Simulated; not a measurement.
# GeBaAg2Se4, a composed functional: a self-consistent calculation at fixed positions

Program: an electronic-structure code (development build), plane waves with its own PAW datasets. The cell is strained, with displaced atoms. It was generated, and needn't be a real material.

## Input

Lengths are in Å, energies in eV and positions fractional. Keys for the starting density, mixing and convergence are left out.

```yaml
crystal:
  lattice:
    - [-3.616538, 3.654531, 4.206223]
    - [3.581431, -3.615546, 4.141891]
    - [3.590782, 3.590518, -4.171915]
  atoms:
    - { symbol: Ge, position: [0.564411, 0.514723, 0.047384] }
    - { symbol: Ba, position: [0.011439, 0.005593, 0.998009] }
    - { symbol: Ag, position: [0.689196, 0.169689, 0.448853] }
    - { symbol: Ag, position: [0.323772, 0.824567, 0.554551] }
    - { symbol: Se, position: [0.835377, 0.867854, 0.37922] }
    - { symbol: Se, position: [0.489394, 0.47114, 0.622369] }
    - { symbol: Se, position: [0.166702, 0.587281, 0.026162] }
    - { symbol: Se, position: [0.429724, 0.060184, 0.95123] }
kpoints:
  mp_grid: { grid: [2, 2, 2], shift: [0, 0, 0] }
magnetization:
  spin_polarized: false
scf:
  occupations: { method: fermi_dirac }
hamiltonian:
  pseudopotentials: { kind: paw }
  xc:
    exchange: pbe
    correlation: pbe
    exx: { coeff: 0.277, omega: 0.232 }
basis:
  ecutwfc: 420
```

## Result

The hybrid ran on the mesh above. Its free energy and density were then corrected to a 4×4×4 mesh, by adding the change that a PBE run showed between the two meshes.

- Free energy: -47325.2328 eV per cell, -5915.6541 eV per atom (its zero depends on the PAW datasets)
- Valence electrons: 126
- k-points at the start of the run: 8
- Spin: not polarised

Electrons near each atom are the smooth valence density's integral over a sphere (radii in Å: Ge 1.40, Ba 1.40, Ag 1.40, Se 1.40). The spheres may overlap, only waves up to 11 Å⁻¹ are summed, and the values aren't ionic charges.

| Atom | Electrons |
|---|---|
| Ge 1 | 12.98 |
| Ba 2 | 7.36 |
| Ag 3 | 18.11 |
| Ag 4 | 18.31 |
| Se 5 | 15.42 |
| Se 6 | 15.02 |
| Se 7 | 14.95 |
| Se 8 | 15.42 |

Long-wave Fourier components of the smooth valence density, as the integral over the cell of the density times exp(-iG·r), in electrons:

| h k l | d, Å | Re | Im |
|---|---|---|---|
| 1 0 0 | 5.497 | -30.6 | -2.32 |
| 1 0 -1 | 5.463 | -11.3 | -5.60 |
| 0 1 -1 | 5.446 | -18.2 | 3.99 |
| 0 1 0 | 5.418 | 6.92 | 11.2 |
| 1 -1 0 | 5.115 | -8.96 | -4.25 |
| 0 0 1 | 5.079 | -6.04 | -0.99 |
| 1 1 -1 | 4.174 | -36.2 | -9.15 |
| 1 -1 1 | 3.622 | 11.1 | -12.0 |
| 1 -1 -1 | 3.586 | -0.89 | -4.53 |
| 2 0 -1 | 3.254 | 31.3 | -31.7 |
| 1 1 0 | 3.226 | 25.3 | 19.0 |
| 1 1 -2 | 3.224 | 34.6 | 32.4 |
| 0 2 -1 | 3.214 | 35.3 | -36.6 |
| 2 -1 0 | 3.035 | 0.79 | 37.3 |

This state isn't known to be the ground state.
